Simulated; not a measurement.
# Os4O8, r2SCAN: a self-consistent calculation at fixed positions

Program: an electronic-structure code (development build), plane waves with its own PAW datasets. The cell is a slab in vacuum. It was generated, and needn't be a real material.

## Input

Lengths are in Å, energies in eV and positions fractional. Keys for the starting density, mixing and convergence are left out.

```yaml
crystal:
  lattice:
    - [5.154309, 0.0, 0.0]
    - [-0.05023, 4.832136, 0.0]
    - [0.0, 0.0, 21.02424596]
  atoms:
    - { symbol: Os, position: [0.436455, 0.998252, 0.48121928] }
    - { symbol: Os, position: [0.722724, 0.019096, 0.59570488] }
    - { symbol: Os, position: [0.057804, 0.461817, 0.4709622] }
    - { symbol: Os, position: [0.359547, 0.473155, 0.58310711] }
    - { symbol: O, position: [0.779735, 0.805206, 0.42849618] }
    - { symbol: O, position: [0.116824, 0.800632, 0.55140606] }
    - { symbol: O, position: [0.723498, 0.18706, 0.42571227] }
    - { symbol: O, position: [0.049923, 0.219467, 0.5410228] }
    - { symbol: O, position: [0.403405, 0.297216, 0.40932823] }
    - { symbol: O, position: [0.725913, 0.297065, 0.52262772] }
    - { symbol: O, position: [0.4148, 0.678112, 0.40429512] }
    - { symbol: O, position: [0.761725, 0.684729, 0.52293766] }
kpoints:
  mp_grid: { grid: [4, 4, 1], shift: [0.0, 0.5, 0.0] }
magnetization:
  spin_polarized: false
scf:
  occupations: { method: gaussian, width: 0.2102 }
  lower_state_search: "off"
hamiltonian:
  pseudopotentials: { kind: paw }
  xc: r2scan
efield:
  axis: 3
  dipole_correction: true
basis:
  ecutwfc: 500
```

## Result

- Free energy: -50097.6873 eV per cell, -4174.8073 eV per atom (its zero depends on the PAW datasets)
- Energy extrapolated to zero smearing: -50097.5442 eV per cell
- Valence electrons: 112
- k-points at the start of the run: 8
- Spin: not polarised

Electrons near each atom are the smooth valence density's integral over a sphere (radii in Å: Os 1.40, O 0.95). The spheres may overlap, only waves up to 11 Å⁻¹ are summed, and the values aren't ionic charges.

| Atom | Electrons |
|---|---|
| Os 1 | 14.50 |
| Os 2 | 14.46 |
| Os 3 | 14.70 |
| Os 4 | 14.38 |
| O 5 | 5.34 |
| O 6 | 5.51 |
| O 7 | 5.43 |
| O 8 | 5.70 |
| O 9 | 5.41 |
| O 10 | 5.62 |
| O 11 | 5.32 |
| O 12 | 5.50 |

Long-wave Fourier components of the smooth valence density, as its integral over the cell times exp(-iG·r), in electrons:

| h k l | d, Å | Re | Im |
|---|---|---|---|
| 0 0 1 | 21.024 | -102 | 5.27 |
| 0 0 2 | 10.512 | 74.3 | -7.94 |
| 0 0 3 | 7.008 | -39.6 | 6.99 |
| 0 0 4 | 5.256 | 8.01 | -3.34 |
| 1 0 0 | 5.154 | -10.6 | 3.24 |
| 1 0 1 | 5.006 | 6.00 | -1.25 |
| 1 0 -1 | 5.006 | 9.96 | -3.81 |
| 0 1 0 | 4.832 | -0.50 | -6.92 |
| 0 1 1 | 4.709 | 1.88 | 8.56 |
| 0 1 -1 | 4.709 | -0.40 | 4.12 |
| 1 0 2 | 4.628 | 1.45 | -1.68 |
| 1 0 -2 | 4.628 | -3.90 | 3.14 |
| 0 1 2 | 4.391 | -2.87 | -7.92 |
| 0 1 -2 | 4.391 | 0.36 | -1.71 |

This state isn't known to be the ground state.
